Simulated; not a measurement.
# SnMnPd2, a composed functional: a self-consistent calculation at fixed positions

Program: an electronic-structure code (development build), plane waves with its own PAW datasets. The cell is disordered. It was generated, and needn't be a real material.

## Input

Lengths are in Å, energies in eV and positions fractional. Keys for the starting density, mixing and convergence are left out.

```yaml
crystal:
  lattice:
    - [3.790117, 0.427347, 0.772007]
    - [-0.192836, 4.61067, -0.845309]
    - [-0.447349, 0.106049, 3.657509]
  atoms:
    - { symbol: Sn, position: [0.751535, 0.927408, 0.520432] }
    - { symbol: Mn, position: [0.293519, 0.855605, 0.04666] }
    - { symbol: Pd, position: [0.327856, 0.395209, 0.51278] }
    - { symbol: Pd, position: [0.843704, 0.460126, 0.046845] }
kpoints:
  mp_grid: { grid: [5, 4, 5], shift: [0.0, 0.5, 0.0] }
magnetization:
  spin_polarized: false
scf:
  occupations: { method: fermi_dirac, width: 0.0441 }
  lower_state_search: "off"
hamiltonian:
  pseudopotentials: { kind: paw }
  xc: { exchange: { b88: 0.74, rpbe: 0.26 }, correlation: pbe }
basis:
  ecutwfc: 420
```

## Result

- Free energy: -23921.0788 eV per cell, -5980.2697 eV per atom (its zero depends on the PAW datasets)
- Energy extrapolated to zero smearing: -23921.0535 eV per cell
- Valence electrons: 65
- k-points at the start of the run: 50
- Spin: not polarised

Electrons near each atom are the smooth valence density's integral over a sphere (radii in Å: Sn 1.40, Mn 1.40, Pd 1.40). The spheres may overlap, only waves up to 11 Å⁻¹ are summed, and the values aren't ionic charges.

| Atom | Electrons |
|---|---|
| Sn 1 | 12.44 |
| Mn 2 | 14.49 |
| Pd 3 | 17.36 |
| Pd 4 | 17.42 |

Long-wave Fourier components of the smooth valence density, as its integral over the cell times exp(-iG·r), in electrons:

| h k l | d, Å | Re | Im |
|---|---|---|---|
| 0 1 0 | 4.637 | -8.64 | 1.98 |
| 1 0 0 | 3.875 | -1.97 | -2.34 |
| 0 0 1 | 3.633 | 1.18 | -4.95 |
| 0 1 -1 | 3.092 | -4.53 | 7.16 |
| 1 1 0 | 3.041 | -3.28 | -0.52 |
| 1 -1 0 | 2.910 | -3.95 | 0.27 |
| 1 0 1 | 2.774 | 7.93 | 0.23 |
| 0 1 1 | 2.673 | -0.76 | 9.43 |
| 1 0 -1 | 2.542 | 7.87 | 2.67 |
| 1 -1 1 | 2.471 | -30.7 | -13.8 |
| 1 1 -1 | 2.366 | 12.3 | -28.8 |
| 0 2 0 | 2.318 | 11.9 | 26.4 |
| 1 1 1 | 2.299 | 0.27 | -30.0 |
| 1 -1 -1 | 2.113 | -19.1 | -20.9 |

This state isn't known to be the ground state.
